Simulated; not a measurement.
# K4Ag2As2, PBE with spin-orbit coupling: a self-consistent calculation at fixed positions

Program: an electronic-structure code (development build), plane waves with its own PAW datasets. The cell is a known structure type with other elements put in, at an estimated volume. It was generated, and needn't be a real material.

## Input

Lengths are in Å, energies in eV and positions fractional. Keys for the starting density, mixing and convergence are left out.

```yaml
crystal:
  lattice:
    - [4.883367, 4.088917, 0.0]
    - [4.883367, -4.088917, 0.0]
    - [0.0, 0.0, -6.211154]
  atoms:
    - { symbol: K, position: [0.683, 0.963, 0.722] }
    - { symbol: K, position: [0.317, 0.037, 0.222] }
    - { symbol: K, position: [0.963, 0.683, 0.278] }
    - { symbol: K, position: [0.037, 0.317, 0.778] }
    - { symbol: Ag, position: [0.5052, 0.5052, 0.0] }
    - { symbol: Ag, position: [0.4948, 0.4948, 0.5] }
    - { symbol: As, position: [0.2158, 0.7842, 0.75] }
    - { symbol: As, position: [0.7842, 0.2158, 0.25] }
kpoints:
  mp_grid: { grid: [3, 3, 3], shift: [0.0, 0.0, 0.5] }
magnetization:
  noncollinear: true
  spin_orbit: true
scf:
  occupations: { method: fermi_dirac }
hamiltonian:
  pseudopotentials: { kind: paw_fr }
  xc: pbe
basis:
  ecutwfc: 420
```

## Result

- Free energy: -31052.3154 eV per cell, -3881.5394 eV per atom (its zero depends on the PAW datasets)
- Energy extrapolated to zero smearing: -31052.3150 eV per cell
- Valence electrons: 104
- k-points at the start of the run: 8
- Spin: spinor wavefunctions, with every site's spin moment under 0.01 μB

Electrons near each atom are the smooth valence density's integral over a sphere (radii in Å: K 1.40, Ag 1.40, As 1.40). The spheres may overlap, only waves up to 11 Å⁻¹ are summed, and the values aren't ionic charges.

| Atom | Electrons |
|---|---|
| K 1 | 7.85 |
| K 2 | 7.85 |
| K 3 | 7.85 |
| K 4 | 7.85 |
| Ag 5 | 17.95 |
| Ag 6 | 17.95 |
| As 7 | 13.91 |
| As 8 | 13.91 |

Long-wave Fourier components of the smooth valence density, as the integral over the cell of the density times exp(-iG·r), in electrons:

| h k l | d, Å | Re | Im |
|---|---|---|---|
| 0 1 0 | 6.270 | -20.0 | 0.00 |
| 1 0 0 | 6.270 | -20.0 | 0.00 |
| 1 1 0 | 4.883 | 41.2 | 0.00 |
| 0 1 1 | 4.413 | -15.5 | -1.60 |
| 0 1 -1 | 4.413 | 15.5 | -1.60 |
| 1 0 1 | 4.413 | 15.5 | -1.60 |
| 1 0 -1 | 4.413 | -15.5 | -1.60 |
| 1 -1 0 | 4.089 | 3.40 | 0.00 |
| 1 1 1 | 3.839 | 0.00 | -5.28 |
| 1 1 -1 | 3.839 | 0.00 | -5.28 |
| 1 -1 1 | 3.415 | -12.5 | 0.00 |
| 1 -1 -1 | 3.415 | 12.5 | 0.00 |
| 0 2 0 | 3.135 | 9.66 | 0.00 |
| 2 0 0 | 3.135 | 9.66 | 0.00 |

This state isn't known to be the ground state.
